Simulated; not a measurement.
# Li4O8Mo2, r2SCAN: a self-consistent calculation at fixed positions

Program: an electronic-structure code (development build), plane waves with its own PAW datasets. The cell is a known structure type with other elements put in, at an estimated volume. It was generated, and needn't be a real material.

## Input

Lengths are in Å, energies in eV and positions fractional. Keys for the starting density, mixing and convergence are left out.

```yaml
crystal:
  lattice:
    - [4.94468924, 3.01417629, 0.0]
    - [4.94468924, -3.01417629, 0.0]
    - [0.04973539, 0.0, -5.06168762]
  atoms:
    - { symbol: Li, position: [0.188, 0.464, 0.805] }
    - { symbol: Li, position: [0.536, 0.812, 0.695] }
    - { symbol: Li, position: [0.812, 0.536, 0.195] }
    - { symbol: Li, position: [0.464, 0.188, 0.305] }
    - { symbol: O, position: [0.484, 0.236, 0.621] }
    - { symbol: O, position: [0.764, 0.516, 0.879] }
    - { symbol: O, position: [0.516, 0.764, 0.379] }
    - { symbol: O, position: [0.236, 0.484, 0.121] }
    - { symbol: O, position: [0.031, 0.191, 0.437] }
    - { symbol: O, position: [0.809, 0.969, 0.063] }
    - { symbol: O, position: [0.969, 0.809, 0.563] }
    - { symbol: O, position: [0.191, 0.031, 0.937] }
    - { symbol: Mo, position: [0.8298, 0.1702, 0.75] }
    - { symbol: Mo, position: [0.1702, 0.8298, 0.25] }
kpoints:
  mp_grid: { grid: [4, 4, 4], shift: [0.5, 0.5, 0.0] }
magnetization:
  spin_polarized: false
scf:
  occupations: { method: fermi_dirac, width: 0.0105 }
  lower_state_search: "off"
hamiltonian:
  pseudopotentials: { kind: paw }
  xc: r2scan
basis:
  ecutwfc: 500
```

## Result

- Free energy: -15311.3337 eV per cell, -1093.6667 eV per atom (its zero depends on the PAW datasets)
- Energy extrapolated to zero smearing: -15311.3337 eV per cell
- Valence electrons: 88
- k-points at the start of the run: 22
- Spin: not polarised

Electrons near each atom are the smooth valence density's integral over a sphere (radii in Å: Li 1.40, O 0.95, Mo 1.40). The spheres may overlap, only waves up to 11 Å⁻¹ are summed, and the values aren't ionic charges.

| Atom | Electrons |
|---|---|
| Li 1 | 4.18 |
| Li 2 | 4.18 |
| Li 3 | 4.18 |
| Li 4 | 4.18 |
| O 5 | 5.69 |
| O 6 | 5.69 |
| O 7 | 5.69 |
| O 8 | 5.69 |
| O 9 | 5.68 |
| O 10 | 5.68 |
| O 11 | 5.68 |
| O 12 | 5.68 |
| Mo 13 | 12.89 |
| Mo 14 | 12.89 |

Long-wave Fourier components of the smooth valence density, as its integral over the cell times exp(-iG·r), in electrons:

| h k l | d, Å | Re | Im |
|---|---|---|---|
| 0 1 0 | 5.147 | 12.2 | 0.00 |
| 1 0 0 | 5.147 | 12.2 | 0.00 |
| 1 1 0 | 4.944 | 15.4 | 0.00 |
| 0 1 1 | 3.618 | 11.9 | 0.00 |
| 1 0 1 | 3.618 | -11.9 | 0.00 |
| 0 1 -1 | 3.600 | -20.0 | 0.00 |
| 1 0 -1 | 3.600 | 20.0 | 0.00 |
| 1 -1 0 | 3.014 | 0.68 | 0.00 |
| 1 2 0 | 2.892 | 15.0 | 0.00 |
| 2 1 0 | 2.892 | 15.0 | 0.00 |
| 1 -1 1 | 2.590 | -0.62 | 0.00 |
| 1 -1 -1 | 2.590 | 0.62 | 0.00 |
| 0 2 0 | 2.574 | -4.56 | 0.00 |
| 2 0 0 | 2.574 | -4.56 | 0.00 |

This state isn't known to be the ground state.
